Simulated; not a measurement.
# Ni4Dy4Sn4, r2SCAN: a self-consistent calculation at fixed positions

Program: an electronic-structure code (development build), plane waves with its own PAW datasets. The cell matches entry 1525178 of the Crystallography Open Database, at 1.046 times its volume per atom.

## Input

Lengths are in Å, energies in eV and positions fractional. Keys for the starting density, mixing and convergence are left out.

```yaml
crystal:
  lattice:
    - [7.22807395, 0.0, 0.0]
    - [0.0, 4.52300204, 0.0]
    - [0.0, 0.0, 7.77517855]
  atoms:
    - { symbol: Ni, position: [0.199, 0.25, 0.09], spin: 2.0 }
    - { symbol: Ni, position: [0.301, 0.75, 0.59], spin: 2.0 }
    - { symbol: Ni, position: [0.699, 0.25, 0.41], spin: 2.0 }
    - { symbol: Ni, position: [0.801, 0.75, 0.91], spin: 2.0 }
    - { symbol: Dy, position: [0.0, 0.25, 0.7], spin: 5.0 }
    - { symbol: Dy, position: [0.5, 0.75, 0.2], spin: 5.0 }
    - { symbol: Dy, position: [0.5, 0.25, 0.8], spin: 5.0 }
    - { symbol: Dy, position: [0.0, 0.75, 0.3], spin: 5.0 }
    - { symbol: Sn, position: [0.301, 0.25, 0.41], spin: 0.0 }
    - { symbol: Sn, position: [0.199, 0.75, 0.91], spin: 0.0 }
    - { symbol: Sn, position: [0.801, 0.25, 0.09], spin: 0.0 }
    - { symbol: Sn, position: [0.699, 0.75, 0.59], spin: 0.0 }
kpoints:
  mp_grid: { grid: [3, 4, 3], shift: [0.0, 0.5, 0.0] }
magnetization:
  spin_polarized: true
scf:
  occupations: { method: methfessel_paxton, width: 0.0173 }
hamiltonian:
  pseudopotentials: { kind: paw }
  xc: r2scan
basis:
  ecutwfc: 500
```

## Result

- Free energy: -90016.1789 eV per cell, -7501.3482 eV per atom (its zero depends on the PAW datasets)
- Energy extrapolated to zero smearing: -90016.1790 eV per cell
- Valence electrons: 208
- k-points at the start of the run: 8
- Spin: collinear

Electrons near each atom are the smooth valence density's integral over a sphere (radii in Å: Ni 1.38, Dy 1.40, Sn 1.40). The spheres may overlap, only waves up to 11 Å⁻¹ are summed, and the values aren't ionic charges. The spin moments are the program's own, from other spheres that don't overlap.

| Atom | Electrons | Spin moment, μB |
|---|---|---|
| Ni 1 | 17.57 | 0.00 |
| Ni 2 | 17.57 | 0.00 |
| Ni 3 | 17.57 | 0.00 |
| Ni 4 | 17.57 | 0.00 |
| Dy 5 | 17.75 | 4.84 |
| Dy 6 | 17.75 | 4.84 |
| Dy 7 | 17.75 | 4.84 |
| Dy 8 | 17.75 | 4.84 |
| Sn 9 | 12.48 | -0.01 |
| Sn 10 | 12.48 | -0.01 |
| Sn 11 | 12.48 | -0.01 |
| Sn 12 | 12.48 | -0.01 |

Long-wave Fourier components of the smooth valence density, as its integral over the cell times exp(-iG·r), in electrons:

| h k l | d, Å | Re | Im |
|---|---|---|---|
| 1 0 1 | 5.294 | 9.03 | 0.00 |
| 1 0 -1 | 5.294 | 9.03 | 0.00 |
| 0 1 1 | 3.910 | 2.03 | 0.00 |
| 0 1 -1 | 3.910 | -2.03 | 0.00 |
| 0 0 2 | 3.888 | -4.86 | 0.00 |
| 2 0 0 | 3.614 | -21.5 | 0.00 |
| 1 1 1 | 3.439 | -17.3 | 0.00 |
| 1 1 -1 | 3.439 | -17.3 | 0.00 |
| 1 -1 1 | 3.439 | 17.3 | 0.00 |
| 1 -1 -1 | 3.439 | 17.3 | 0.00 |
| 1 0 2 | 3.424 | -18.6 | 0.00 |
| 1 0 -2 | 3.424 | 18.6 | 0.00 |
| 2 0 1 | 3.277 | -6.91 | 0.00 |
| 2 0 -1 | 3.277 | 6.91 | 0.00 |

This state isn't known to be the ground state. An open f shell has many self-consistent states, and a run often ends in a higher one.
